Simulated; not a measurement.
# OH, RPBE: a self-consistent calculation at fixed positions

Program: an electronic-structure code (development build), plane waves with its own PAW datasets. The cell is a known structure type with other elements put in, at an estimated volume. It was generated, and needn't be a real material.

## Input

Lengths are in Å, energies in eV and positions fractional. Keys for the starting density, mixing and convergence are left out.

```yaml
crystal:
  lattice:
    - [0.0, 1.962932, 1.962932]
    - [1.962932, 0.0, 1.962932]
    - [1.962932, 1.962932, 0.0]
  atoms:
    - { symbol: O, position: [0.0, 0.0, 0.0] }
    - { symbol: H, position: [0.5, 0.5, 0.5] }
kpoints:
  mp_grid: { grid: [8, 8, 8], shift: [0.0, 0.0, 0.0] }
magnetization:
  spin_polarized: false
scf:
  occupations: { method: fermi_dirac }
  lower_state_search: "off"
hamiltonian:
  pseudopotentials: { kind: paw }
  xc: rpbe
basis:
  ecutwfc: 420
```

## Result

- Free energy: -579.8291 eV per cell, -289.9145 eV per atom (its zero depends on the PAW datasets)
- Energy extrapolated to zero smearing: -579.7891 eV per cell
- Valence electrons: 7
- k-points at the start of the run: 29
- Spin: not polarised

Electrons near each atom are the smooth valence density's integral over a sphere (radii in Å: O 0.95, H 0.66). The spheres may overlap, only waves up to 11 Å⁻¹ are summed, and the values aren't ionic charges.

| Atom | Electrons |
|---|---|
| O 1 | 5.21 |
| H 2 | 0.32 |

Long-wave Fourier components of the smooth valence density, as its integral over the cell times exp(-iG·r), in electrons:

| h k l | d, Å | Re | Im |
|---|---|---|---|
| 0 1 0 | 2.267 | 3.07 | 0.00 |
| 1 0 0 | 2.267 | 3.07 | 0.00 |
| 1 1 1 | 2.267 | 3.07 | 0.00 |
| 0 0 1 | 2.267 | 3.07 | 0.00 |
| 0 1 1 | 1.963 | 3.00 | 0.00 |
| 1 0 1 | 1.963 | 3.00 | 0.00 |
| 1 1 0 | 1.963 | 3.00 | 0.00 |
| 1 2 1 | 1.388 | 1.54 | 0.00 |
| 2 1 1 | 1.388 | 1.54 | 0.00 |
| 0 1 -1 | 1.388 | 1.54 | 0.00 |
| 1 0 -1 | 1.388 | 1.54 | 0.00 |
| 1 1 2 | 1.388 | 1.54 | 0.00 |
| 1 -1 0 | 1.388 | 1.54 | 0.00 |
| 0 2 1 | 1.184 | 0.89 | 0.00 |

This state isn't known to be the ground state.
